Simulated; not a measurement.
# Sr2Cl4O8, r2SCAN: a self-consistent calculation at fixed positions

Program: an electronic-structure code (development build), plane waves with its own PAW datasets. The cell is disordered. It was generated, and needn't be a real material.

## Input

Lengths are in Å, energies in eV and positions fractional. Keys for the starting density, mixing and convergence are left out.

```yaml
crystal:
  lattice:
    - [6.165154, 0.858916, -0.823913]
    - [-1.40213, 5.750365, -1.281736]
    - [-0.221358, 1.144045, 6.357939]
  atoms:
    - { symbol: Sr, position: [0.404923, 0.708917, 0.043652] }
    - { symbol: Sr, position: [0.636516, 0.231053, 0.367345] }
    - { symbol: Cl, position: [0.014067, 0.587962, 0.301298] }
    - { symbol: Cl, position: [0.156394, 0.241635, 0.11619] }
    - { symbol: Cl, position: [0.334545, 0.544844, 0.57178] }
    - { symbol: Cl, position: [0.119826, 0.042845, 0.757963] }
    - { symbol: O, position: [0.859523, 0.395908, 0.790176] }
    - { symbol: O, position: [0.757068, 0.933163, 0.706379] }
    - { symbol: O, position: [0.109146, 0.239402, 0.460617] }
    - { symbol: O, position: [0.917404, 0.92268, 0.192017] }
    - { symbol: O, position: [0.535319, 0.263615, 0.841992] }
    - { symbol: O, position: [0.213946, 0.945915, 0.37214] }
    - { symbol: O, position: [0.809692, 0.132578, 0.970862] }
    - { symbol: O, position: [0.852361, 0.716742, 0.926986] }
kpoints:
  mp_grid: { grid: [3, 3, 3], shift: [0.0, 0.5, 0.0] }
magnetization:
  spin_polarized: false
scf:
  occupations: { method: cold, width: 0.0367 }
  lower_state_search: "off"
hamiltonian:
  pseudopotentials: { kind: paw }
  xc: r2scan
basis:
  ecutwfc: 500
```

## Result

- Free energy: -15962.8392 eV per cell, -1140.2028 eV per atom (its zero depends on the PAW datasets)
- Energy extrapolated to zero smearing: -15962.8386 eV per cell
- Valence electrons: 96
- k-points at the start of the run: 14
- Spin: not polarised

Electrons near each atom are the smooth valence density's integral over a sphere (radii in Å: Sr 1.40, Cl 1.28, O 0.95). The spheres may overlap, only waves up to 11 Å⁻¹ are summed, and the values aren't ionic charges.

| Atom | Electrons |
|---|---|
| Sr 1 | 7.85 |
| Sr 2 | 7.87 |
| Cl 3 | 6.08 |
| Cl 4 | 6.09 |
| Cl 5 | 6.10 |
| Cl 6 | 5.96 |
| O 7 | 5.20 |
| O 8 | 5.22 |
| O 9 | 5.26 |
| O 10 | 5.27 |
| O 11 | 5.22 |
| O 12 | 5.29 |
| O 13 | 5.21 |
| O 14 | 5.17 |

Long-wave Fourier components of the smooth valence density, as its integral over the cell times exp(-iG·r), in electrons:

| h k l | d, Å | Re | Im |
|---|---|---|---|
| 0 0 1 | 6.396 | 5.77 | -0.38 |
| 1 0 0 | 6.201 | 13.2 | 1.43 |
| 0 1 0 | 6.036 | 7.53 | -9.36 |
| 1 0 -1 | 4.804 | 10.2 | 15.2 |
| 1 -1 0 | 4.497 | 3.76 | 2.98 |
| 0 1 -1 | 4.486 | -1.03 | 6.75 |
| 0 1 1 | 4.300 | 4.50 | 4.22 |
| 1 1 0 | 4.172 | 9.22 | 4.09 |
| 1 0 1 | 4.168 | -9.52 | 5.39 |
| 1 -1 -1 | 3.808 | 4.08 | -0.18 |
| 1 1 -1 | 3.712 | 0.24 | -0.24 |
| 1 -1 1 | 3.562 | 0.32 | 4.67 |
| 1 1 1 | 3.311 | 1.09 | -0.09 |
| 0 0 2 | 3.198 | -2.41 | 10.8 |

This state isn't known to be the ground state.
